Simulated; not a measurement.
# Yb3Au3Sb3, PBE: a self-consistent calculation at fixed positions

Program: an electronic-structure code (development build), plane waves with its own PAW datasets. The cell is a known structure type with other elements put in, at an estimated volume. It was generated, and needn't be a real material.

## Input

Lengths are in Å, energies in eV and positions fractional. Keys for the starting density, mixing and convergence are left out.

```yaml
crystal:
  lattice:
    - [3.92201411, 6.79312871, 0.0]
    - [-3.92201411, 6.79312871, 0.0]
    - [0.0, 0.0, 3.96215399]
  atoms:
    - { symbol: Yb, position: [0.585, 0.415, 0.5] }
    - { symbol: Yb, position: [0.415, 0.0, 0.5] }
    - { symbol: Yb, position: [0.0, 0.585, 0.5] }
    - { symbol: Au, position: [0.0, 0.0, 0.5] }
    - { symbol: Au, position: [0.3333, 0.3334, 0.0] }
    - { symbol: Au, position: [0.6667, 0.6666, 0.0] }
    - { symbol: Sb, position: [0.245, 0.755, 0.0] }
    - { symbol: Sb, position: [0.755, 0.0, 0.0] }
    - { symbol: Sb, position: [0.0, 0.245, 0.0] }
kpoints:
  mp_grid: { grid: [3, 3, 5], shift: [0.0, 0.0, 0.0] }
magnetization:
  spin_polarized: true
scf:
  occupations: { method: fermi_dirac, width: 0.0895 }
hamiltonian:
  pseudopotentials: { kind: paw }
  xc: pbe
basis:
  ecutwfc: 420
```

## Result

- Free energy: -100292.1639 eV per cell, -11143.5738 eV per atom (its zero depends on the PAW datasets)
- Energy extrapolated to zero smearing: -100292.0321 eV per cell
- Valence electrons: 174
- k-points at the start of the run: 12
- Spin: collinear, with every site's spin moment under 0.01 μB

Electrons near each atom are the smooth valence density's integral over a sphere (radii in Å: Yb 1.40, Au 1.40, Sb 1.40). The spheres may overlap, only waves up to 11 Å⁻¹ are summed, and the values aren't ionic charges.

| Atom | Electrons |
|---|---|
| Yb 1 | 22.02 |
| Yb 2 | 22.02 |
| Yb 3 | 22.02 |
| Au 4 | 18.08 |
| Au 5 | 17.89 |
| Au 6 | 17.89 |
| Sb 7 | 13.16 |
| Sb 8 | 13.16 |
| Sb 9 | 13.16 |

Long-wave Fourier components of the smooth valence density, as the integral over the cell of the density times exp(-iG·r), in electrons:

| h k l | d, Å | Re | Im |
|---|---|---|---|
| 1 1 0 | 6.793 | -1.74 | 0.00 |
| 1 0 0 | 6.793 | -1.74 | 0.00 |
| 0 1 0 | 6.793 | -1.76 | 0.00 |
| 0 0 1 | 3.962 | -9.99 | 0.00 |
| 2 1 0 | 3.922 | 9.30 | 14.8 |
| 1 2 0 | 3.922 | 9.30 | -14.8 |
| 1 -1 0 | 3.922 | 9.30 | -14.8 |
| 1 1 1 | 3.422 | -2.82 | 0.00 |
| 1 1 -1 | 3.422 | -2.82 | 0.00 |
| 1 0 1 | 3.422 | -2.82 | 0.00 |
| 1 0 -1 | 3.422 | -2.82 | 0.00 |
| 0 1 1 | 3.422 | -2.84 | 0.00 |
| 0 1 -1 | 3.422 | -2.84 | 0.00 |
| 2 2 0 | 3.397 | 24.7 | 0.00 |

This state isn't known to be the ground state.
